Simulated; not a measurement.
# Pt3In3Gd3Be, PBE: a self-consistent calculation at fixed positions

Program: an electronic-structure code (development build), plane waves with its own PAW datasets. The cell is a crystal's, with a point defect. It was generated, and needn't be a real material.

## Input

Lengths are in Å, energies in eV and positions fractional. Keys for the starting density, mixing and convergence are left out.

```yaml
crystal:
  lattice:
    - [3.910095, 6.702852, 0.031254]
    - [-3.982319, 6.74455, -0.016604]
    - [0.024754, 0.004375, 4.004828]
  atoms:
    - { symbol: Pt, position: [0.997752, 0.001379, 0.495938] }
    - { symbol: In, position: [0.229177, 0.769478, 0.024072] }
    - { symbol: In, position: [0.751268, 0.002096, 0.023775] }
    - { symbol: In, position: [0.995503, 0.243549, 0.986756] }
    - { symbol: Gd, position: [0.599652, 0.408218, 0.506226] }
    - { symbol: Gd, position: [0.409307, 0.013739, 0.494753] }
    - { symbol: Gd, position: [0.985476, 0.600877, 0.463418] }
    - { symbol: Pt, position: [0.32809, 0.328465, 0.964799] }
    - { symbol: Pt, position: [0.66969, 0.655686, 0.978677] }
    - { symbol: Be, position: [0.704264, 0.056438, 0.512241] }
kpoints:
  mp_grid: { grid: [3, 3, 5], shift: [0.0, 0.5, 0.5] }
magnetization:
  spin_polarized: false
scf:
  occupations: { method: fermi_dirac }
  lower_state_search: "off"
hamiltonian:
  pseudopotentials: { kind: paw }
  xc: pbe
basis:
  ecutwfc: 420
```

## Result

- Free energy: -82435.9324 eV per cell, -8243.5932 eV per atom (its zero depends on the PAW datasets)
- Energy extrapolated to zero smearing: -82434.6532 eV per cell
- Valence electrons: 149
- k-points at the start of the run: 23
- Spin: not polarised

Electrons near each atom are the smooth valence density's integral over a sphere (radii in Å: Pt 1.40, In 1.40, Gd 1.40, Be 1.31). The spheres may overlap, only waves up to 11 Å⁻¹ are summed, and the values aren't ionic charges.

| Atom | Electrons |
|---|---|
| Pt 1 | 17.24 |
| In 2 | 11.54 |
| In 3 | 11.97 |
| In 4 | 11.56 |
| Gd 5 | 15.89 |
| Gd 6 | 15.90 |
| Gd 7 | 15.82 |
| Pt 8 | 16.89 |
| Pt 9 | 16.92 |
| Be 10 | 3.16 |

Long-wave Fourier components of the smooth valence density, as its integral over the cell times exp(-iG·r), in electrons:

| h k l | d, Å | Re | Im |
|---|---|---|---|
| 0 1 0 | 6.838 | 4.09 | -2.42 |
| 1 0 0 | 6.775 | 2.87 | 4.31 |
| 1 1 0 | 6.723 | 0.62 | 0.96 |
| 0 0 1 | 4.005 | 1.38 | -0.37 |
| 1 -1 0 | 3.946 | 15.3 | -12.0 |
| 1 2 0 | 3.916 | 14.5 | -1.91 |
| 2 1 0 | 3.880 | 16.6 | 8.20 |
| 0 1 -1 | 3.470 | -13.4 | 2.87 |
| 1 0 1 | 3.465 | -5.26 | -6.85 |
| 1 1 1 | 3.444 | -4.52 | -2.41 |
| 0 1 1 | 3.441 | -3.72 | -2.07 |
| 1 1 -1 | 3.437 | -9.23 | -1.00 |
| 1 0 -1 | 3.430 | -6.49 | 2.33 |
| 0 2 0 | 3.419 | 13.1 | -3.26 |

This state isn't known to be the ground state.
